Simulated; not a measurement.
# B2O6Li2Cd2, PBE with spin-orbit coupling: a self-consistent calculation at fixed positions

Program: an electronic-structure code (development build), plane waves with its own PAW datasets. The cell is strained, with displaced atoms. It was generated, and needn't be a real material.

## Input

Lengths are in Å, energies in eV and positions fractional. Keys for the starting density, mixing and convergence are left out.

```yaml
crystal:
  lattice:
    - [2.005951, 4.074105, 2.507769]
    - [5.863036, 0.131971, 0.031793]
    - [-0.056163, 0.122286, -4.984839]
  atoms:
    - { symbol: B, position: [0.219004, 0.738075, 0.92762] }
    - { symbol: B, position: [0.8292, 0.2406, 0.087173] }
    - { symbol: O, position: [0.378707, 0.815464, 0.851031] }
    - { symbol: O, position: [0.606635, 0.172804, 0.116336] }
    - { symbol: O, position: [0.265122, 0.687278, 0.223162] }
    - { symbol: O, position: [0.727735, 0.306344, 0.768675] }
    - { symbol: Li, position: [0.414698, 0.322047, 0.356634] }
    - { symbol: Li, position: [0.583605, 0.675006, 0.632468] }
    - { symbol: Cd, position: [0.169506, 0.225484, 0.746721] }
    - { symbol: Cd, position: [0.866989, 0.749966, 0.284855] }
    - { symbol: O, position: [0.032497, 0.310509, 0.280252] }
    - { symbol: O, position: [0.935825, 0.656794, 0.693918] }
kpoints:
  mp_grid: { grid: [5, 4, 4], shift: [0.0, 0.5, 0.5] }
magnetization:
  noncollinear: true
  spin_orbit: true
scf:
  occupations: { method: fermi_dirac }
hamiltonian:
  pseudopotentials: { kind: paw_fr }
  xc: pbe
basis:
  ecutwfc: 420
```

## Result

- Free energy: -20645.9197 eV per cell, -1720.4933 eV per atom (its zero depends on the PAW datasets)
- Energy extrapolated to zero smearing: -20645.9197 eV per cell
- Valence electrons: 88
- k-points at the start of the run: 40
- Spin: spinor wavefunctions, with every site's spin moment under 0.01 μB

Electrons near each atom are the smooth valence density's integral over a sphere (radii in Å: B 1.15, O 0.95, Li 1.40, Cd 1.40). The spheres may overlap, only waves up to 11 Å⁻¹ are summed, and the values aren't ionic charges.

| Atom | Electrons |
|---|---|
| B 1 | 4.95 |
| B 2 | 5.53 |
| O 3 | 5.99 |
| O 4 | 5.89 |
| O 5 | 5.88 |
| O 6 | 5.86 |
| Li 7 | 4.11 |
| Li 8 | 4.81 |
| Cd 9 | 19.09 |
| Cd 10 | 19.08 |
| O 11 | 6.02 |
| O 12 | 5.81 |

Long-wave Fourier components of the smooth valence density, as its integral over the cell times exp(-iG·r), in electrons:

| h k l | d, Å | Re | Im |
|---|---|---|---|
| 0 1 0 | 5.231 | -4.01 | -0.31 |
| 0 0 1 | 4.302 | 2.17 | 0.73 |
| 1 1 0 | 4.299 | -15.9 | -0.19 |
| 1 0 -1 | 4.212 | -24.2 | 0.90 |
| 1 0 0 | 4.088 | 16.4 | -1.60 |
| 1 1 -1 | 3.784 | -14.4 | 0.07 |
| 0 1 1 | 3.743 | 24.5 | -2.29 |
| 0 1 -1 | 3.018 | -13.1 | -5.04 |
| 1 -1 -1 | 2.936 | -8.15 | 0.44 |
| 1 2 0 | 2.869 | -14.6 | -0.67 |
| 1 -1 0 | 2.686 | 5.46 | -3.70 |
| 0 2 0 | 2.615 | -43.6 | -5.53 |
| 1 1 1 | 2.613 | 28.1 | -2.02 |
| 2 1 -1 | 2.586 | 22.4 | 0.96 |

This state isn't known to be the ground state.
